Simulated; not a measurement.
# Os2Mn2O8, PBE: a self-consistent calculation at fixed positions

Program: an electronic-structure code (development build), plane waves with its own PAW datasets. The cell is a slab in vacuum. It was generated, and needn't be a real material.

## Input

Lengths are in Å, energies in eV and positions fractional. Keys for the starting density, mixing and convergence are left out.

```yaml
crystal:
  lattice:
    - [4.992217, 0.0, 0.0]
    - [0.279657, -5.601254, 0.0]
    - [0.0, 0.0, 21.10662802]
  atoms:
    - { symbol: Os, position: [0.239557, 0.156634, 0.59584534], spin: 2.0 }
    - { symbol: Os, position: [0.745604, 0.80371, 0.5972829], spin: -2.0 }
    - { symbol: Mn, position: [0.255132, 0.679658, 0.47930051], spin: 4.5 }
    - { symbol: Mn, position: [0.757216, 0.296142, 0.47402304], spin: 4.5 }
    - { symbol: O, position: [0.924868, 0.121165, 0.4027171] }
    - { symbol: O, position: [0.554306, 0.10869, 0.54511492] }
    - { symbol: O, position: [0.048038, 0.888345, 0.54652245] }
    - { symbol: O, position: [0.427453, 0.876095, 0.40463051] }
    - { symbol: O, position: [0.416848, 0.354464, 0.42053223] }
    - { symbol: O, position: [0.100432, 0.32918, 0.53509974] }
    - { symbol: O, position: [0.613369, 0.618346, 0.53273126] }
    - { symbol: O, position: [0.889997, 0.635531, 0.41873277] }
kpoints:
  mp_grid: { grid: [4, 3, 1], shift: [0.0, 0.5, 0.0] }
magnetization:
  spin_polarized: true
scf:
  occupations: { method: methfessel_paxton, width: 0.0646 }
hamiltonian:
  pseudopotentials: { kind: paw }
  xc: pbe
efield:
  axis: 3
  dipole_correction: true
  amplitude: 0.093
basis:
  ecutwfc: 420
```

## Result

- Free energy: -35081.5148 eV per cell, -2923.4596 eV per atom (its zero depends on the PAW datasets)
- Energy extrapolated to zero smearing: -35081.5147 eV per cell
- Valence electrons: 110
- k-points at the start of the run: 7
- Spin: collinear
- Total spin moment of the cell: about 3.8 μB

Electrons near each atom are the smooth valence density's integral over a sphere (radii in Å: Os 1.40, Mn 1.40, O 0.95). The spheres may overlap, only waves up to 11 Å⁻¹ are summed, and the values aren't ionic charges. The spin moments are the program's own, from other spheres that don't overlap.

| Atom | Electrons | Spin moment, μB |
|---|---|---|
| Os 1 | 15.19 | 0.75 |
| Os 2 | 14.83 | -0.82 |
| Mn 3 | 13.97 | 3.51 |
| Mn 4 | 14.23 | 3.03 |
| O 5 | 5.22 | -0.93 |
| O 6 | 5.63 | -0.02 |
| O 7 | 5.65 | 0.01 |
| O 8 | 5.16 | -1.21 |
| O 9 | 5.30 | -0.51 |
| O 10 | 5.75 | 0.16 |
| O 11 | 5.64 | -0.18 |
| O 12 | 5.23 | -0.90 |

Long-wave Fourier components of the smooth valence density, as its integral over the cell times exp(-iG·r), in electrons:

| h k l | d, Å | Re | Im |
|---|---|---|---|
| 0 0 1 | 21.107 | -98.5 | 6.84 |
| 0 0 2 | 10.553 | 68.8 | -10.2 |
| 0 0 3 | 7.035 | -32.0 | 8.79 |
| 0 1 0 | 5.601 | 5.05 | -0.44 |
| 0 1 1 | 5.414 | -3.54 | 8.47 |
| 0 1 -1 | 5.414 | -1.04 | -7.19 |
| 0 0 4 | 5.277 | 0.59 | -4.07 |
| 1 0 0 | 4.986 | 0.39 | 1.44 |
| 0 1 2 | 4.948 | -2.64 | -14.5 |
| 0 1 -2 | 4.948 | -6.65 | 12.3 |
| 1 0 1 | 4.853 | 0.42 | -0.55 |
| 1 0 -1 | 4.853 | -0.95 | -1.77 |
| 1 0 2 | 4.508 | -1.29 | -0.65 |
| 1 0 -2 | 4.508 | 1.22 | 1.50 |

This state isn't known to be the ground state.
